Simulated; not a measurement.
# Ge4Co4Er4, a composed functional: a self-consistent calculation at fixed positions

Program: an electronic-structure code (development build), plane waves with its own PAW datasets. The cell is a known structure type with other elements put in, at an estimated volume. It was generated, and needn't be a real material.

## Input

Lengths are in Å, energies in eV and positions fractional. Keys for the starting density, mixing and convergence are left out.

```yaml
crystal:
  lattice:
    - [6.862415, 0.0, 0.0]
    - [0.0, 4.344328, 0.0]
    - [0.0, 0.0, 7.19481]
  atoms:
    - { symbol: Ge, position: [0.756, 0.25, 0.623] }
    - { symbol: Ge, position: [0.744, 0.75, 0.123] }
    - { symbol: Ge, position: [0.256, 0.25, 0.877] }
    - { symbol: Ge, position: [0.244, 0.75, 0.377] }
    - { symbol: Co, position: [0.142, 0.25, 0.561] }
    - { symbol: Co, position: [0.358, 0.75, 0.061] }
    - { symbol: Co, position: [0.642, 0.25, 0.939] }
    - { symbol: Co, position: [0.858, 0.75, 0.439] }
    - { symbol: Er, position: [0.021, 0.25, 0.18] }
    - { symbol: Er, position: [0.479, 0.75, 0.68] }
    - { symbol: Er, position: [0.521, 0.25, 0.32] }
    - { symbol: Er, position: [0.979, 0.75, 0.82] }
kpoints:
  mp_grid: { grid: [3, 4, 3], shift: [0.0, 0.0, 0.5] }
magnetization:
  spin_polarized: false
scf:
  occupations: { method: gaussian, width: 0.1851 }
  lower_state_search: "off"
hamiltonian:
  pseudopotentials: { kind: paw }
  xc: { exchange: rpw86, correlation: lyp }
basis:
  ecutwfc: 420
```

## Result

- Free energy: -86494.8274 eV per cell, -7207.9023 eV per atom (its zero depends on the PAW datasets)
- Energy extrapolated to zero smearing: -86494.1479 eV per cell
- Valence electrons: 212
- k-points at the start of the run: 12
- Spin: not polarised

Electrons near each atom are the smooth valence density's integral over a sphere (radii in Å: Ge 1.40, Co 1.39, Er 1.40). The spheres may overlap, only waves up to 11 Å⁻¹ are summed, and the values aren't ionic charges.

| Atom | Electrons |
|---|---|
| Ge 1 | 13.21 |
| Ge 2 | 13.21 |
| Ge 3 | 13.21 |
| Ge 4 | 13.21 |
| Co 5 | 16.62 |
| Co 6 | 16.62 |
| Co 7 | 16.62 |
| Co 8 | 16.62 |
| Er 9 | 20.12 |
| Er 10 | 20.12 |
| Er 11 | 20.12 |
| Er 12 | 20.12 |

Long-wave Fourier components of the smooth valence density, as its integral over the cell times exp(-iG·r), in electrons:

| h k l | d, Å | Re | Im |
|---|---|---|---|
| 1 0 1 | 4.966 | -5.38 | 0.00 |
| 1 0 -1 | 4.966 | -5.38 | 0.00 |
| 0 1 1 | 3.719 | -8.27 | 0.00 |
| 0 1 -1 | 3.719 | 8.27 | 0.00 |
| 0 0 2 | 3.597 | -0.48 | 0.00 |
| 2 0 0 | 3.431 | 7.60 | 0.00 |
| 1 1 1 | 3.270 | 5.53 | 0.00 |
| 1 1 -1 | 3.270 | 5.53 | 0.00 |
| 1 -1 1 | 3.270 | -5.53 | 0.00 |
| 1 -1 -1 | 3.270 | -5.53 | 0.00 |
| 1 0 2 | 3.186 | 5.89 | 0.00 |
| 1 0 -2 | 3.186 | -5.89 | 0.00 |
| 2 0 1 | 3.097 | 2.71 | 0.00 |
| 2 0 -1 | 3.097 | -2.71 | 0.00 |

This state isn't known to be the ground state.
